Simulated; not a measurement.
# RhZr, PBE: a self-consistent calculation at fixed positions

Program: an electronic-structure code (development build), plane waves with its own PAW datasets. The cell matches entry 1523941 of the Crystallography Open Database, at 0.982 times its volume per atom.

## Input

Lengths are in Å, energies in eV and positions fractional. Keys for the starting density, mixing and convergence are left out.

```yaml
crystal:
  lattice:
    - [3.235602, 0.0, 0.0]
    - [0.0, 3.235602, 0.0]
    - [0.0, 0.0, 3.235602]
  atoms:
    - { symbol: Rh, position: [0.0, 0.0, 0.0] }
    - { symbol: Zr, position: [0.5, 0.5, 0.5] }
kpoints:
  mp_grid: { grid: [6, 6, 6], shift: [0.5, 0.5, 0.5] }
magnetization:
  spin_polarized: false
scf:
  occupations: { method: gaussian, width: 0.2273 }
  lower_state_search: "off"
hamiltonian:
  pseudopotentials: { kind: paw }
  xc: pbe
basis:
  ecutwfc: 420
```

## Result

- Free energy: -10588.1903 eV per cell, -5294.0951 eV per atom (its zero depends on the PAW datasets)
- Energy extrapolated to zero smearing: -10588.1520 eV per cell
- Valence electrons: 29
- k-points at the start of the run: 10
- Spin: not polarised

Electrons near each atom are the smooth valence density's integral over a sphere (radii in Å: Rh 1.40, Zr 1.40). The spheres may overlap, only waves up to 11 Å⁻¹ are summed, and the values aren't ionic charges.

| Atom | Electrons |
|---|---|
| Rh 1 | 16.44 |
| Zr 2 | 10.20 |

Long-wave Fourier components of the smooth valence density, as its integral over the cell times exp(-iG·r), in electrons:

| h k l | d, Å | Re | Im |
|---|---|---|---|
| 0 0 1 | 3.236 | 4.96 | 0.00 |
| 0 1 0 | 3.236 | 4.96 | 0.00 |
| 1 0 0 | 3.236 | 4.96 | 0.00 |
| 0 1 1 | 2.288 | 12.1 | 0.00 |
| 0 1 -1 | 2.288 | 12.1 | 0.00 |
| 1 0 1 | 2.288 | 12.1 | 0.00 |
| 1 0 -1 | 2.288 | 12.1 | 0.00 |
| 1 1 0 | 2.288 | 12.1 | 0.00 |
| 1 -1 0 | 2.288 | 12.1 | 0.00 |
| 1 1 1 | 1.868 | 3.14 | 0.00 |
| 1 1 -1 | 1.868 | 3.14 | 0.00 |
| 1 -1 1 | 1.868 | 3.14 | 0.00 |
| 1 -1 -1 | 1.868 | 3.14 | 0.00 |
| 0 0 2 | 1.618 | 6.32 | 0.00 |

This state isn't known to be the ground state.
